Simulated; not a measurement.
# Na2C4Ag2N4Pb, r2SCAN: a self-consistent calculation at fixed positions

Program: an electronic-structure code (development build), plane waves with its own PAW datasets. The cell is a crystal's, with a point defect. It was generated, and needn't be a real material.

## Input

Lengths are in Å, energies in eV and positions fractional. Keys for the starting density, mixing and convergence are left out.

```yaml
crystal:
  lattice:
    - [-0.001549, 3.920541, 0.001422]
    - [3.494716, -1.961642, -0.001894]
    - [0.665997, -0.006902, -18.529554]
  atoms:
    - { symbol: Na, position: [0.969271, 0.005617, 0.252904] }
    - { symbol: Na, position: [0.059854, 0.010484, 0.750536] }
    - { symbol: C, position: [0.801504, 0.397926, 0.890455] }
    - { symbol: C, position: [0.420336, 0.626417, 0.608688] }
    - { symbol: C, position: [0.190576, 0.606655, 0.109106] }
    - { symbol: C, position: [0.588723, 0.390724, 0.389568] }
    - { symbol: Ag, position: [0.503045, 0.491335, 0.500315] }
    - { symbol: Ag, position: [0.99071, 0.489865, 0.001494] }
    - { symbol: "N", position: [0.704465, 0.322215, 0.828448] }
    - { symbol: "N", position: [0.381781, 0.668623, 0.670632] }
    - { symbol: "N", position: [0.310422, 0.673646, 0.17259] }
    - { symbol: "N", position: [0.631049, 0.333718, 0.326105] }
    - { symbol: Pb, position: [0.228087, 0.625642, 0.371794] }
kpoints:
  mp_grid: { grid: [5, 5, 1], shift: [0.5, 0.5, 0.5] }
magnetization:
  spin_polarized: false
scf:
  occupations: { method: gaussian, width: 0.0199 }
  lower_state_search: "off"
hamiltonian:
  pseudopotentials: { kind: paw }
  xc: r2scan
total_charge: 1
basis:
  ecutwfc: 500
```

## Result

- Free energy: -32648.9299 eV per cell, -2511.4561 eV per atom (its zero depends on the PAW datasets)
- Energy extrapolated to zero smearing: -32648.9289 eV per cell
- Valence electrons: 105
- k-points at the start of the run: 13
- Spin: not polarised

Electrons near each atom are the smooth valence density's integral over a sphere (radii in Å: Na 1.40, C 1.06, Ag 1.40, N 1.02, Pb 1.40). The spheres may overlap, only waves up to 11 Å⁻¹ are summed, and the values aren't ionic charges.

| Atom | Electrons |
|---|---|
| Na 1 | 8.20 |
| Na 2 | 8.12 |
| C 3 | 4.32 |
| C 4 | 4.43 |
| C 5 | 4.17 |
| C 6 | 4.68 |
| Ag 7 | 18.05 |
| Ag 8 | 17.94 |
| N 9 | 5.16 |
| N 10 | 5.21 |
| N 11 | 5.08 |
| N 12 | 5.32 |
| Pb 13 | 12.36 |

Long-wave Fourier components of the smooth valence density, as its integral over the cell times exp(-iG·r), in electrons:

| h k l | d, Å | Re | Im |
|---|---|---|---|
| 0 0 1 | 18.529 | -9.53 | -10.0 |
| 0 0 2 | 9.265 | 10.6 | 12.6 |
| 0 0 3 | 6.176 | 8.87 | -7.66 |
| 0 0 4 | 4.632 | 18.4 | -2.31 |
| 0 0 5 | 3.706 | 5.14 | 6.06 |
| 0 1 0 | 3.492 | -34.8 | 4.08 |
| 0 1 1 | 3.454 | 8.62 | 0.10 |
| 1 -1 0 | 3.420 | -3.28 | 3.76 |
| 1 0 0 | 3.417 | 3.97 | -8.06 |
| 0 1 -1 | 3.409 | -0.46 | -9.24 |
| 1 -1 -1 | 3.374 | -32.8 | -7.33 |
| 1 0 1 | 3.371 | 27.3 | 5.02 |
| 1 -1 1 | 3.352 | -24.2 | 2.20 |
| 1 0 -1 | 3.351 | 37.2 | 7.40 |

This state isn't known to be the ground state.
